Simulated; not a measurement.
# La2F2, PBE: a self-consistent calculation at fixed positions

Program: an electronic-structure code (development build), plane waves with its own PAW datasets. The cell is a known structure type with other elements put in, at an estimated volume. It was generated, and needn't be a real material.

## Input

Lengths are in Å, energies in eV and positions fractional. Keys for the starting density, mixing and convergence are left out.

```yaml
crystal:
  lattice:
    - [3.764328, 0.0, 0.0]
    - [-1.882164, 3.260007, 0.0]
    - [-1.882164, 1.086669, 8.440211]
  atoms:
    - { symbol: La, position: [0.22101, 0.77899, 0.66303] }
    - { symbol: La, position: [0.77899, 0.22101, 0.33697] }
    - { symbol: F, position: [0.3843, 0.6157, 0.1529] }
    - { symbol: F, position: [0.6157, 0.3843, 0.8471] }
kpoints:
  mp_grid: { grid: [6, 6, 2], shift: [0.5, 0.5, 0.0] }
magnetization:
  spin_polarized: false
scf:
  occupations: { method: fermi_dirac, width: 0.1029 }
  lower_state_search: "off"
hamiltonian:
  pseudopotentials: { kind: paw }
  xc: pbe
basis:
  ecutwfc: 420
```

## Result

- Free energy: -14120.3651 eV per cell, -3530.0913 eV per atom (its zero depends on the PAW datasets)
- Energy extrapolated to zero smearing: -14120.2740 eV per cell
- Valence electrons: 36
- k-points at the start of the run: 24
- Spin: not polarised

Electrons near each atom are the smooth valence density's integral over a sphere (radii in Å: La 1.40, F 0.96). The spheres may overlap, only waves up to 11 Å⁻¹ are summed, and the values aren't ionic charges.

| Atom | Electrons |
|---|---|
| La 1 | 8.22 |
| La 2 | 8.22 |
| F 3 | 6.64 |
| F 4 | 6.64 |

Long-wave Fourier components of the smooth valence density, as its integral over the cell times exp(-iG·r), in electrons:

| h k l | d, Å | Re | Im |
|---|---|---|---|
| 0 0 1 | 8.440 | -2.01 | 0.00 |
| 0 0 2 | 4.220 | -9.62 | 0.00 |
| 0 1 0 | 3.233 | -6.96 | 0.00 |
| 1 0 0 | 3.233 | -6.96 | 0.00 |
| 1 -1 -1 | 3.233 | -6.96 | 0.00 |
| 0 1 1 | 3.157 | -6.68 | 0.00 |
| 1 0 -1 | 3.157 | -6.68 | 0.00 |
| 1 -1 0 | 3.157 | -6.68 | 0.00 |
| 0 1 -1 | 2.898 | -4.91 | 0.00 |
| 1 0 1 | 2.898 | -4.91 | 0.00 |
| 1 -1 -2 | 2.898 | -4.91 | 0.00 |
| 0 0 3 | 2.813 | -2.97 | 0.00 |
| 0 1 2 | 2.741 | 14.5 | 0.00 |
| 1 0 -2 | 2.741 | 14.5 | 0.00 |

This state isn't known to be the ground state.
